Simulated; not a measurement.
# Li2Hg2, r2SCAN: a self-consistent calculation at fixed positions

Program: an electronic-structure code (development build), plane waves with its own PAW datasets. The cell is strained, with displaced atoms. It was generated, and needn't be a real material.

## Input

Lengths are in Å, energies in eV and positions fractional. Keys for the starting density, mixing and convergence are left out.

```yaml
crystal:
  lattice:
    - [3.199398, -0.081574, -3.301529]
    - [0.0331, 3.30833, 0.114674]
    - [3.216117, 0.147774, 3.318249]
  atoms:
    - { symbol: Li, position: [0.014691, 0.03982, 0.012452] }
    - { symbol: Li, position: [0.521159, 0.982218, 0.525094] }
    - { symbol: Hg, position: [0.004771, 0.507232, 0.474823] }
    - { symbol: Hg, position: [0.487619, 0.422962, 0.963548] }
kpoints:
  mp_grid: { grid: [4, 5, 4], shift: [0.0, 0.5, 0.0] }
magnetization:
  spin_polarized: false
scf:
  occupations: { method: fermi_dirac }
  lower_state_search: "off"
hamiltonian:
  pseudopotentials: { kind: paw }
  xc: r2scan
basis:
  ecutwfc: 500
```

## Result

- Free energy: -28067.2302 eV per cell, -7016.8075 eV per atom (its zero depends on the PAW datasets)
- Energy extrapolated to zero smearing: -28067.2137 eV per cell
- Valence electrons: 46
- k-points at the start of the run: 42
- Spin: not polarised

Electrons near each atom are the smooth valence density's integral over a sphere (radii in Å: Li 1.40, Hg 1.40). The spheres may overlap, only waves up to 11 Å⁻¹ are summed, and the values aren't ionic charges.

| Atom | Electrons |
|---|---|
| Li 1 | 2.87 |
| Li 2 | 2.83 |
| Hg 3 | 18.64 |
| Hg 4 | 18.66 |

Long-wave Fourier components of the smooth valence density, as the integral over the cell of the density times exp(-iG·r), in electrons:

| h k l | d, Å | Re | Im |
|---|---|---|---|
| 0 0 1 | 4.612 | -0.20 | 1.30 |
| 1 0 0 | 4.593 | 0.05 | -1.65 |
| 1 0 -1 | 3.304 | -22.7 | 4.59 |
| 0 1 0 | 3.302 | -21.6 | -5.96 |
| 1 0 1 | 3.207 | -21.9 | -6.60 |
| 0 1 1 | 2.768 | 2.69 | -6.81 |
| 1 -1 0 | 2.725 | -0.90 | -4.03 |
| 1 1 0 | 2.639 | -1.79 | 6.22 |
| 0 1 -1 | 2.608 | 0.16 | -5.75 |
| 1 -1 -1 | 2.421 | 21.2 | -7.16 |
| 1 1 1 | 2.324 | 19.3 | 6.67 |
| 0 0 2 | 2.306 | 20.6 | 6.41 |
| 2 0 0 | 2.297 | 21.8 | 0.19 |
| 1 -1 1 | 2.278 | 21.4 | -0.52 |

This state isn't known to be the ground state.
